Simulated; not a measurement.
# Ba2O6NaOs, PBE: a self-consistent calculation at fixed positions

Program: an electronic-structure code (development build), plane waves with its own PAW datasets. The cell is strained, with displaced atoms. It was generated, and needn't be a real material.

## Input

Lengths are in Å, energies in eV and positions fractional. Keys for the starting density, mixing and convergence are left out.

```yaml
crystal:
  lattice:
    - [0.005895, 4.096927, 3.911537]
    - [4.269657, -0.115019, 4.032451]
    - [4.268066, 4.216251, -0.113429]
  atoms:
    - { symbol: Ba, position: [0.25772, 0.268457, 0.220015] }
    - { symbol: Ba, position: [0.757589, 0.740676, 0.756616] }
    - { symbol: O, position: [0.753052, 0.240655, 0.198313] }
    - { symbol: O, position: [0.236703, 0.762815, 0.202648] }
    - { symbol: O, position: [0.244844, 0.770887, 0.755156] }
    - { symbol: O, position: [0.783632, 0.243728, 0.783448] }
    - { symbol: O, position: [0.186459, 0.272045, 0.770026] }
    - { symbol: O, position: [0.757687, 0.757015, 0.2726] }
    - { symbol: Na, position: [0.482848, 0.495251, 0.493757] }
    - { symbol: Os, position: [0.984338, 0.016925, 0.01917] }
kpoints:
  mp_grid: { grid: [4, 4, 4], shift: [0.5, 0.0, 0.0] }
magnetization:
  spin_polarized: false
scf:
  occupations: { method: fermi_dirac }
  lower_state_search: "off"
hamiltonian:
  pseudopotentials: { kind: paw }
  xc: pbe
basis:
  ecutwfc: 420
```

## Result

- Free energy: -28178.0384 eV per cell, -2817.8038 eV per atom (its zero depends on the PAW datasets)
- Energy extrapolated to zero smearing: -28177.9553 eV per cell
- Valence electrons: 81
- k-points at the start of the run: 32
- Spin: not polarised

Electrons near each atom are the smooth valence density's integral over a sphere (radii in Å: Ba 1.40, O 0.95, Na 1.40, Os 1.40). The spheres may overlap, only waves up to 11 Å⁻¹ are summed, and the values aren't ionic charges.

| Atom | Electrons |
|---|---|
| Ba 1 | 7.36 |
| Ba 2 | 7.37 |
| O 3 | 5.84 |
| O 4 | 5.70 |
| O 5 | 5.57 |
| O 6 | 5.72 |
| O 7 | 5.73 |
| O 8 | 5.63 |
| Na 9 | 8.69 |
| Os 10 | 16.26 |

Long-wave Fourier components of the smooth valence density, as the integral over the cell of the density times exp(-iG·r), in electrons:

| h k l | d, Å | Re | Im |
|---|---|---|---|
| 0 1 0 | 4.904 | 4.50 | -1.34 |
| 0 0 1 | 4.901 | 10.4 | -1.10 |
| 1 1 1 | 4.720 | 12.3 | -2.64 |
| 1 0 0 | 4.711 | 8.54 | 0.57 |
| 0 1 1 | 4.266 | 18.1 | -5.82 |
| 1 0 1 | 4.209 | 18.8 | 2.79 |
| 1 1 0 | 4.024 | 18.4 | -0.32 |
| 1 1 2 | 2.998 | 15.0 | -4.06 |
| 0 1 -1 | 2.995 | 13.4 | -2.10 |
| 1 -1 0 | 2.994 | 12.7 | 4.47 |
| 1 2 1 | 2.930 | 12.8 | -0.78 |
| 1 0 -1 | 2.924 | 13.3 | -0.86 |
| 2 1 1 | 2.829 | 13.5 | 2.13 |
| 1 0 2 | 2.572 | -4.19 | -1.55 |

This state isn't known to be the ground state.
